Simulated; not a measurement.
# Ca4Mg8, PBEsol: a self-consistent calculation at fixed positions

Program: an electronic-structure code (development build), plane waves with its own PAW datasets. The cell is a known structure type with other elements put in, at an estimated volume. It was generated, and needn't be a real material.

## Input

Lengths are in Å, energies in eV and positions fractional. Keys for the starting density, mixing and convergence are left out.

```yaml
crystal:
  lattice:
    - [3.083705, 5.341131, 0.0]
    - [-3.083705, 5.341131, 0.0]
    - [0.0, 0.0, 9.973859]
  atoms:
    - { symbol: Ca, position: [0.3333, 0.3334, 0.063] }
    - { symbol: Ca, position: [0.6666, 0.6667, 0.563] }
    - { symbol: Ca, position: [0.3333, 0.3334, 0.437] }
    - { symbol: Ca, position: [0.6667, 0.6667, 0.937] }
    - { symbol: Mg, position: [0.0, 0.0, 0.0] }
    - { symbol: Mg, position: [0.0, 0.0, 0.5] }
    - { symbol: Mg, position: [0.833, 0.833, 0.25] }
    - { symbol: Mg, position: [0.167, 0.666, 0.75] }
    - { symbol: Mg, position: [0.334, 0.833, 0.25] }
    - { symbol: Mg, position: [0.167, 0.167, 0.75] }
    - { symbol: Mg, position: [0.833, 0.334, 0.25] }
    - { symbol: Mg, position: [0.666, 0.167, 0.75] }
kpoints:
  mp_grid: { grid: [4, 4, 2], shift: [0.0, 0.0, 0.0] }
magnetization:
  spin_polarized: false
scf:
  occupations: { method: fermi_dirac, width: 0.0352 }
  lower_state_search: "off"
hamiltonian:
  pseudopotentials: { kind: paw }
  xc: pbesol
basis:
  ecutwfc: 420
```

## Result

- Free energy: -22472.6263 eV per cell, -1872.7189 eV per atom (its zero depends on the PAW datasets)
- Energy extrapolated to zero smearing: -22472.6067 eV per cell
- Valence electrons: 120
- k-points at the start of the run: 14
- Spin: not polarised

Electrons near each atom are the smooth valence density's integral over a sphere (radii in Å: Ca 1.40, Mg 1.40). The spheres may overlap, only waves up to 11 Å⁻¹ are summed, and the values aren't ionic charges.

| Atom | Electrons |
|---|---|
| Ca 1 | 8.38 |
| Ca 2 | 8.38 |
| Ca 3 | 8.38 |
| Ca 4 | 8.38 |
| Mg 5 | 8.91 |
| Mg 6 | 8.91 |
| Mg 7 | 8.91 |
| Mg 8 | 8.91 |
| Mg 9 | 8.91 |
| Mg 10 | 8.91 |
| Mg 11 | 8.91 |
| Mg 12 | 8.91 |

Long-wave Fourier components of the smooth valence density, as its integral over the cell times exp(-iG·r), in electrons:

| h k l | d, Å | Re | Im |
|---|---|---|---|
| 0 1 0 | 5.341 | 10.2 | 0.01 |
| 1 0 0 | 5.341 | 10.2 | 0.00 |
| 1 1 0 | 5.341 | 10.2 | 0.00 |
| 0 0 2 | 4.987 | -12.5 | 0.00 |
| 0 1 1 | 4.708 | 4.69 | 0.00 |
| 0 1 -1 | 4.708 | -4.69 | 0.00 |
| 1 0 1 | 4.708 | 4.69 | 0.00 |
| 1 0 -1 | 4.708 | -4.68 | 0.00 |
| 1 1 1 | 4.708 | -4.69 | 0.00 |
| 1 1 -1 | 4.708 | 4.68 | 0.00 |
| 0 1 2 | 3.645 | -1.19 | 0.00 |
| 0 1 -2 | 3.645 | -1.19 | 0.00 |
| 1 0 2 | 3.645 | -1.18 | 0.00 |
| 1 0 -2 | 3.645 | -1.18 | 0.00 |

This state isn't known to be the ground state.
